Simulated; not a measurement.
# SrP2Cu4, revPBE: a self-consistent calculation at fixed positions

Program: an electronic-structure code (development build), plane waves with its own PAW datasets. The cell is a known structure type with other elements put in, at an estimated volume. It was generated, and needn't be a real material.

## Input

Lengths are in Å, energies in eV and positions fractional. Keys for the starting density, mixing and convergence are left out.

```yaml
crystal:
  lattice:
    - [2.073049, 3.590622, 0.0]
    - [-2.073049, 3.590622, 0.0]
    - [0.0, -2.393748, 7.711497]
  atoms:
    - { symbol: Sr, position: [0.0, 0.0, 0.0] }
    - { symbol: P, position: [0.2474, 0.2474, 0.7422] }
    - { symbol: P, position: [0.7526, 0.7526, 0.2578] }
    - { symbol: Cu, position: [0.1434, 0.1434, 0.4302] }
    - { symbol: Cu, position: [0.8566, 0.8566, 0.5698] }
    - { symbol: Cu, position: [0.4385, 0.4385, 0.3155] }
    - { symbol: Cu, position: [0.5615, 0.5615, 0.6845] }
kpoints:
  mp_grid: { grid: [5, 5, 3], shift: [0.5, 0.5, 0.5] }
magnetization:
  spin_polarized: false
scf:
  occupations: { method: fermi_dirac }
  lower_state_search: "off"
hamiltonian:
  pseudopotentials: { kind: paw }
  xc: revpbe
basis:
  ecutwfc: 420
```

## Result

- Free energy: -31583.3117 eV per cell, -4511.9017 eV per atom (its zero depends on the PAW datasets)
- Energy extrapolated to zero smearing: -31583.2907 eV per cell
- Valence electrons: 96
- k-points at the start of the run: 24
- Spin: not polarised

Electrons near each atom are the smooth valence density's integral over a sphere (radii in Å: Sr 1.40, P 1.39, Cu 1.40). The spheres may overlap, only waves up to 11 Å⁻¹ are summed, and the values aren't ionic charges.

| Atom | Electrons |
|---|---|
| Sr 1 | 8.06 |
| P 2 | 4.66 |
| P 3 | 4.66 |
| Cu 4 | 18.73 |
| Cu 5 | 18.73 |
| Cu 6 | 18.74 |
| Cu 7 | 18.74 |

Long-wave Fourier components of the smooth valence density, as its integral over the cell times exp(-iG·r), in electrons:

| h k l | d, Å | Re | Im |
|---|---|---|---|
| 0 0 1 | 7.712 | -39.1 | 0.00 |
| 0 0 2 | 3.856 | -0.84 | 0.00 |
| 0 1 0 | 3.548 | -3.91 | 0.00 |
| 1 0 0 | 3.548 | -3.91 | 0.00 |
| 1 1 -1 | 3.548 | -3.90 | 0.00 |
| 0 1 -1 | 3.429 | 15.7 | 0.00 |
| 1 0 -1 | 3.429 | 15.7 | 0.00 |
| 1 1 0 | 3.429 | 15.7 | 0.00 |
| 0 1 1 | 3.051 | -17.1 | 0.00 |
| 1 0 1 | 3.051 | -17.1 | 0.00 |
| 1 1 -2 | 3.051 | -17.1 | 0.00 |
| 0 1 -2 | 2.837 | 8.70 | 0.00 |
| 1 0 -2 | 2.837 | 8.70 | 0.00 |
| 1 1 1 | 2.837 | 8.70 | 0.00 |

This state isn't known to be the ground state.
